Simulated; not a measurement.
# SeO2N2H3, r2SCAN: a self-consistent calculation at fixed positions

Program: an electronic-structure code (development build), plane waves with its own PAW datasets. The system is an isolated atom, molecule or cluster in a periodic box.

## Input

Lengths are in Å, energies in eV and positions fractional. Keys for the starting density, mixing and convergence are left out.

```yaml
crystal:
  lattice:
    - [11.874322, 0.0, 0.0]
    - [0.0, 10.70099, 0.0]
    - [0.0, 0.0, 13.170335]
  atoms:
    - { symbol: Se, position: [0.42415841, 0.493522471, 0.652605879] }
    - { symbol: O, position: [0.393226409, 0.563635197, 0.526751999] }
    - { symbol: "N", position: [0.485379618, 0.546771965, 0.467880163] }
    - { symbol: O, position: [0.4672684, 0.436364803, 0.423617759] }
    - { symbol: "N", position: [0.527407884, 0.436463669, 0.333297526], spin: 1.0 }
    - { symbol: H, position: [0.54617039, 0.534758752, 0.666702474] }
    - { symbol: H, position: [0.555854917, 0.554710893, 0.498850787] }
    - { symbol: H, position: [0.606773591, 0.450348157, 0.359947106] }
kpoints:
  mp_grid: { grid: [1, 1, 1], shift: [0.0, 0.0, 0.0] }
magnetization:
  spin_polarized: true
scf:
  occupations: { method: fermi_dirac }
hamiltonian:
  pseudopotentials: { kind: paw }
  xc: r2scan
basis:
  ecutwfc: 500
```

## Result

- Free energy: -7423.0896 eV per cell, -927.8862 eV per atom (its zero depends on the PAW datasets)
- Energy extrapolated to zero smearing: -7423.0895 eV per cell
- Valence electrons: 41
- k-points at the start of the run: 1
- Spin: collinear
- Total spin moment of the cell: about 1.0 μB

Electrons near each atom are the smooth valence density's integral over a sphere (radii in Å: Se 1.40, O 0.95, N 1.02, H 0.66). The spheres may overlap, only waves up to 11 Å⁻¹ are summed, and the values aren't ionic charges. The spin moments are the program's own, from other spheres that don't overlap.

| Atom | Electrons | Spin moment, μB |
|---|---|---|
| Se 1 | 15.27 | 0.00 |
| O 2 | 5.86 | 0.01 |
| N 3 | 5.97 | 0.01 |
| O 4 | 6.06 | 0.10 |
| N 5 | 5.12 | 0.22 |
| H 6 | 0.67 | 0.00 |
| H 7 | 1.14 | 0.00 |
| H 8 | 0.99 | 0.00 |

Long-wave Fourier components of the smooth valence density, as its integral over the cell times exp(-iG·r), in electrons:

| h k l | d, Å | Re | Im |
|---|---|---|---|
| 0 0 1 | 13.170 | -29.2 | 5.79 |
| 1 0 0 | 11.874 | -36.4 | -10.7 |
| 0 1 0 | 10.701 | -37.9 | -0.91 |
| 1 0 1 | 8.819 | 32.5 | 3.71 |
| 1 0 -1 | 8.819 | 19.4 | 12.2 |
| 0 1 1 | 8.305 | 24.2 | -6.57 |
| 0 1 -1 | 8.305 | 29.5 | 5.59 |
| 1 1 0 | 7.949 | 34.7 | 11.2 |
| 1 -1 0 | 7.949 | 32.4 | 8.76 |
| 1 1 1 | 6.806 | -28.7 | -2.88 |
| 1 1 -1 | 6.806 | -21.1 | -11.7 |
| 1 -1 1 | 6.806 | -31.4 | -2.69 |
| 1 -1 -1 | 6.806 | -14.1 | -12.3 |
| 0 0 2 | 6.585 | 5.57 | -5.09 |

This state isn't known to be the ground state.
